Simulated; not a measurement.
# Cr4As4, r2SCAN with spin-orbit coupling: a self-consistent calculation at fixed positions

Program: an electronic-structure code (development build), plane waves with its own PAW datasets. The cell is a known structure type with other elements put in, at an estimated volume. It was generated, and needn't be a real material.

## Input

Lengths are in Å, energies in eV and positions fractional. Keys for the starting density, mixing and convergence are left out.

```yaml
crystal:
  lattice:
    - [6.257785, 0.0, 0.0]
    - [0.0, 5.653077, 0.0]
    - [0.0, 0.0, 3.297453]
  atoms:
    - { symbol: Cr, position: [0.16, 0.0, 0.25], spin: 3, spin_axis: [0.0, 0.0, 1.0] }
    - { symbol: Cr, position: [0.84, 0.0, 0.75], spin: -3, spin_axis: [0.0, 0.0, 1.0] }
    - { symbol: Cr, position: [0.66, 0.5, 0.75], spin: 3, spin_axis: [0.0, 0.0, 1.0] }
    - { symbol: Cr, position: [0.34, 0.5, 0.25], spin: -3, spin_axis: [0.0, 0.0, 1.0] }
    - { symbol: As, position: [0.63, 0.2, 0.25] }
    - { symbol: As, position: [0.37, 0.8, 0.75] }
    - { symbol: As, position: [0.13, 0.3, 0.75] }
    - { symbol: As, position: [0.87, 0.7, 0.25] }
kpoints:
  mp_grid: { grid: [3, 3, 6], shift: [0.5, 0.0, 0.0] }
magnetization:
  noncollinear: true
  spin_orbit: true
scf:
  occupations: { method: fermi_dirac, width: 0.1169 }
hamiltonian:
  pseudopotentials: { kind: paw_fr }
  xc: r2scan
basis:
  ecutwfc: 500
```

## Result

- Free energy: -32972.8092 eV per cell, -4121.6012 eV per atom (its zero depends on the PAW datasets)
- Energy extrapolated to zero smearing: -32972.6937 eV per cell
- Valence electrons: 116
- k-points at the start of the run: 24
- Spin: spinor wavefunctions
- Total spin moment of the cell: about (0.0, 0.0, 0.0) μB

Electrons near each atom are the smooth valence density's integral over a sphere (radii in Å: Cr 1.40, As 1.40). The spheres may overlap, only waves up to 11 Å⁻¹ are summed, and the values aren't ionic charges. The spin moments are the program's own, under a smooth weight round each atom that overlaps its neighbours', so an atom can show some of a neighbour's spin and they needn't add up to the total.

| Atom | Electrons | Spin moment (x, y, z), μB |
|---|---|---|
| Cr 1 | 13.83 | 0.00, 0.00, 2.05 |
| Cr 2 | 13.83 | 0.00, 0.00, -2.05 |
| Cr 3 | 13.83 | 0.00, 0.00, 2.05 |
| Cr 4 | 13.83 | 0.00, 0.00, -2.05 |
| As 5 | 14.54 | 0.00, 0.00, -0.03 |
| As 6 | 14.54 | 0.00, 0.00, 0.03 |
| As 7 | 14.54 | 0.00, 0.00, -0.03 |
| As 8 | 14.54 | 0.00, 0.00, 0.03 |

Long-wave Fourier components of the smooth valence density, as its integral over the cell times exp(-iG·r), in electrons:

| h k l | d, Å | Re | Im |
|---|---|---|---|
| 1 1 0 | 4.195 | 13.9 | 0.00 |
| 1 -1 0 | 4.195 | 13.9 | 0.00 |
| 2 0 0 | 3.129 | -19.0 | 0.00 |
| 1 0 1 | 2.917 | -2.29 | 0.00 |
| 1 0 -1 | 2.917 | 2.29 | 0.00 |
| 0 2 0 | 2.826 | 4.74 | 0.00 |
| 2 1 0 | 2.737 | -35.9 | 0.00 |
| 2 -1 0 | 2.737 | 35.9 | 0.00 |
| 1 1 1 | 2.592 | 23.6 | 0.00 |
| 1 1 -1 | 2.592 | -23.6 | 0.00 |
| 1 -1 1 | 2.592 | -23.6 | 0.00 |
| 1 -1 -1 | 2.592 | 23.6 | 0.00 |
| 1 2 0 | 2.576 | 15.4 | 0.00 |
| 1 -2 0 | 2.576 | -15.4 | 0.00 |

This state isn't known to be the ground state.
